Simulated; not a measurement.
# CaCd, a composed functional: a self-consistent calculation at fixed positions

Program: an electronic-structure code (development build), plane waves with its own PAW datasets. The cell is a known structure type with other elements put in, at an estimated volume. It was generated, and needn't be a real material.

## Input

Lengths are in Å, energies in eV and positions fractional. Keys for the starting density, mixing and convergence are left out.

```yaml
crystal:
  lattice:
    - [3.920264, 0.0, 0.0]
    - [0.0, 3.920264, 0.0]
    - [0.0, 0.0, 3.920264]
  atoms:
    - { symbol: Ca, position: [0.0, 0.0, 0.0] }
    - { symbol: Cd, position: [0.5, 0.5, 0.5] }
kpoints:
  mp_grid: { grid: [5, 5, 5], shift: [0.0, 0.0, 0.0] }
magnetization:
  spin_polarized: false
scf:
  occupations: { method: fermi_dirac }
  lower_state_search: "off"
hamiltonian:
  pseudopotentials: { kind: paw }
  xc: { exchange: r2scan, correlation: pbesol }
basis:
  ecutwfc: 500
```

## Result

- Free energy: -10102.6120 eV per cell, -5051.3060 eV per atom (its zero depends on the PAW datasets)
- Energy extrapolated to zero smearing: -10102.5790 eV per cell
- Valence electrons: 30
- k-points at the start of the run: 10
- Spin: not polarised

Electrons near each atom are the smooth valence density's integral over a sphere (radii in Å: Ca 1.40, Cd 1.40). The spheres may overlap, only waves up to 11 Å⁻¹ are summed, and the values aren't ionic charges.

| Atom | Electrons |
|---|---|
| Ca 1 | 8.33 |
| Cd 2 | 18.71 |

Long-wave Fourier components of the smooth valence density, as its integral over the cell times exp(-iG·r), in electrons:

| h k l | d, Å | Re | Im |
|---|---|---|---|
| 0 0 1 | 3.920 | -8.97 | 0.00 |
| 0 1 0 | 3.920 | -8.97 | 0.00 |
| 1 0 0 | 3.920 | -8.97 | 0.00 |
| 0 1 1 | 2.772 | 17.9 | 0.00 |
| 0 1 -1 | 2.772 | 17.9 | 0.00 |
| 1 0 1 | 2.772 | 17.9 | 0.00 |
| 1 0 -1 | 2.772 | 17.9 | 0.00 |
| 1 1 0 | 2.772 | 17.9 | 0.00 |
| 1 -1 0 | 2.772 | 17.9 | 0.00 |
| 1 1 1 | 2.263 | -6.26 | 0.00 |
| 1 1 -1 | 2.263 | -6.26 | 0.00 |
| 1 -1 1 | 2.263 | -6.26 | 0.00 |
| 1 -1 -1 | 2.263 | -6.26 | 0.00 |
| 0 0 2 | 1.960 | 12.5 | 0.00 |

This state isn't known to be the ground state.
